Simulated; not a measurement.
# N6V2B2, PBE: a self-consistent calculation at fixed positions

Program: an electronic-structure code (development build), plane waves with its own PAW datasets. The cell is a known structure type with other elements put in, then strained and with its atoms displaced. It was generated, and needn't be a real material.

## Input

Lengths are in Å, energies in eV and positions fractional. Keys for the starting density, mixing and convergence are left out.

```yaml
crystal:
  lattice:
    - [2.328154, 4.074021, 0.11151]
    - [-2.421415, 4.127865, -0.078398]
    - [-2.191545, 1.413911, 5.002607]
  atoms:
    - { symbol: "N", position: [0.970359, 0.491967, 0.738349] }
    - { symbol: "N", position: [0.540489, 0.187851, 0.749339] }
    - { symbol: "N", position: [0.257629, 0.809509, 0.742026] }
    - { symbol: "N", position: [0.068327, 0.496099, 0.246388] }
    - { symbol: "N", position: [0.437548, 0.776344, 0.263092] }
    - { symbol: "N", position: [0.736059, 0.216195, 0.245196] }
    - { symbol: V, position: [0.006284, 0.015412, 0.980513] }
    - { symbol: V, position: [0.474568, 0.003755, 0.501443] }
    - { symbol: B, position: [0.234238, 0.496486, 0.742842] }
    - { symbol: B, position: [0.718909, 0.518421, 0.250441] }
kpoints:
  mp_grid: { grid: [5, 5, 4], shift: [0.0, 0.5, 0.0] }
magnetization:
  spin_polarized: false
scf:
  occupations: { method: cold, width: 0.0393 }
  lower_state_search: "off"
hamiltonian:
  pseudopotentials: { kind: paw }
  xc: pbe
total_charge: -1
basis:
  ecutwfc: 420
```

## Result

- Free energy: -8431.0057 eV per cell, -843.1006 eV per atom (its zero depends on the PAW datasets)
- Energy extrapolated to zero smearing: -8431.0057 eV per cell
- Valence electrons: 63
- k-points at the start of the run: 51
- Spin: not polarised

Electrons near each atom are the smooth valence density's integral over a sphere (radii in Å: N 1.02, V 1.40, B 1.15). The spheres may overlap, only waves up to 11 Å⁻¹ are summed, and the values aren't ionic charges.

| Atom | Electrons |
|---|---|
| N 1 | 5.22 |
| N 2 | 5.00 |
| N 3 | 5.03 |
| N 4 | 4.81 |
| N 5 | 5.16 |
| N 6 | 5.00 |
| V 7 | 12.46 |
| V 8 | 12.70 |
| B 9 | 4.94 |
| B 10 | 4.73 |

Long-wave Fourier components of the smooth valence density, as its integral over the cell times exp(-iG·r), in electrons:

| h k l | d, Å | Re | Im |
|---|---|---|---|
| 0 0 1 | 5.080 | -0.88 | 1.42 |
| 1 0 0 | 3.997 | -0.64 | -3.43 |
| 1 1 0 | 3.950 | 0.19 | -2.39 |
| 0 1 1 | 3.935 | 0.54 | 1.43 |
| 0 1 0 | 3.743 | 11.9 | -1.23 |
| 1 1 1 | 3.625 | 12.8 | -0.69 |
| 1 0 -1 | 3.481 | 12.0 | -0.31 |
| 1 0 1 | 2.885 | 20.7 | 2.90 |
| 1 1 -1 | 2.778 | 19.4 | 1.32 |
| 0 1 2 | 2.719 | 19.5 | 1.51 |
| 0 0 2 | 2.540 | -5.42 | 0.93 |
| 0 1 -1 | 2.534 | -0.33 | -2.86 |
| 1 1 2 | 2.457 | 0.34 | 0.00 |
| 1 2 1 | 2.392 | 7.56 | 0.24 |

This state isn't known to be the ground state.
